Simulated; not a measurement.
# H2O4In2, LDA with spin-orbit coupling: a self-consistent calculation at fixed positions

Program: an electronic-structure code (development build), plane waves with its own PAW datasets. The cell is strained, with displaced atoms. It was generated, and needn't be a real material.

## Input

Lengths are in Å, energies in eV and positions fractional. Keys for the starting density, mixing and convergence are left out.

```yaml
crystal:
  lattice:
    - [5.324743, 0.036269, -0.001587]
    - [0.031442, 4.61248, 0.012219]
    - [-0.000987, 0.008762, 3.274152]
  atoms:
    - { symbol: H, position: [0.520676, 0.208612, 0.997086] }
    - { symbol: H, position: [0.019351, 0.783723, 0.509666] }
    - { symbol: O, position: [0.634401, 0.022073, 0.999654] }
    - { symbol: O, position: [0.137645, 0.984788, 0.500115] }
    - { symbol: O, position: [0.368303, 0.476405, 0.999087] }
    - { symbol: O, position: [0.861545, 0.521059, 0.506611] }
    - { symbol: In, position: [0.999765, 0.265048, 0.007507] }
    - { symbol: In, position: [0.503828, 0.731829, 0.495176] }
kpoints:
  mp_grid: { grid: [4, 4, 6], shift: [0.5, 0.0, 0.5] }
magnetization:
  noncollinear: true
  spin_orbit: true
scf:
  occupations: { method: gaussian, width: 0.0366 }
hamiltonian:
  pseudopotentials: { kind: paw_fr }
  xc: lda
basis:
  ecutwfc: 420
```

## Result

- Free energy: -13171.8653 eV per cell, -1646.4832 eV per atom (its zero depends on the PAW datasets)
- Energy extrapolated to zero smearing: -13171.8653 eV per cell
- Valence electrons: 52
- k-points at the start of the run: 48
- Spin: spinor wavefunctions, with every site's spin moment under 0.01 μB

Electrons near each atom are the smooth valence density's integral over a sphere (radii in Å: H 0.66, O 0.95, In 1.40). The spheres may overlap, only waves up to 11 Å⁻¹ are summed, and the values aren't ionic charges.

| Atom | Electrons |
|---|---|
| H 1 | 0.92 |
| H 2 | 0.77 |
| O 3 | 5.78 |
| O 4 | 5.73 |
| O 5 | 5.67 |
| O 6 | 5.68 |
| In 7 | 11.63 |
| In 8 | 11.64 |

Long-wave Fourier components of the smooth valence density, as the integral over the cell of the density times exp(-iG·r), in electrons:

| h k l | d, Å | Re | Im |
|---|---|---|---|
| 1 0 0 | 5.324 | -0.28 | 0.35 |
| 0 1 0 | 4.612 | -1.75 | -0.33 |
| 1 1 0 | 3.510 | 0.04 | -14.2 |
| 1 -1 0 | 3.463 | 0.41 | 13.7 |
| 0 0 1 | 3.274 | 0.01 | -0.34 |
| 1 0 -1 | 2.790 | 2.02 | -0.04 |
| 1 0 1 | 2.788 | 1.79 | -0.05 |
| 0 1 1 | 2.676 | 0.00 | -16.6 |
| 0 1 -1 | 2.663 | 0.29 | -16.3 |
| 2 0 0 | 2.662 | 12.2 | -0.51 |
| 1 1 1 | 2.398 | -1.60 | 11.3 |
| 1 1 -1 | 2.390 | -0.77 | 11.4 |
| 1 -1 -1 | 2.384 | -2.28 | 11.1 |
| 1 -1 1 | 2.374 | -1.06 | 10.9 |

This state isn't known to be the ground state.
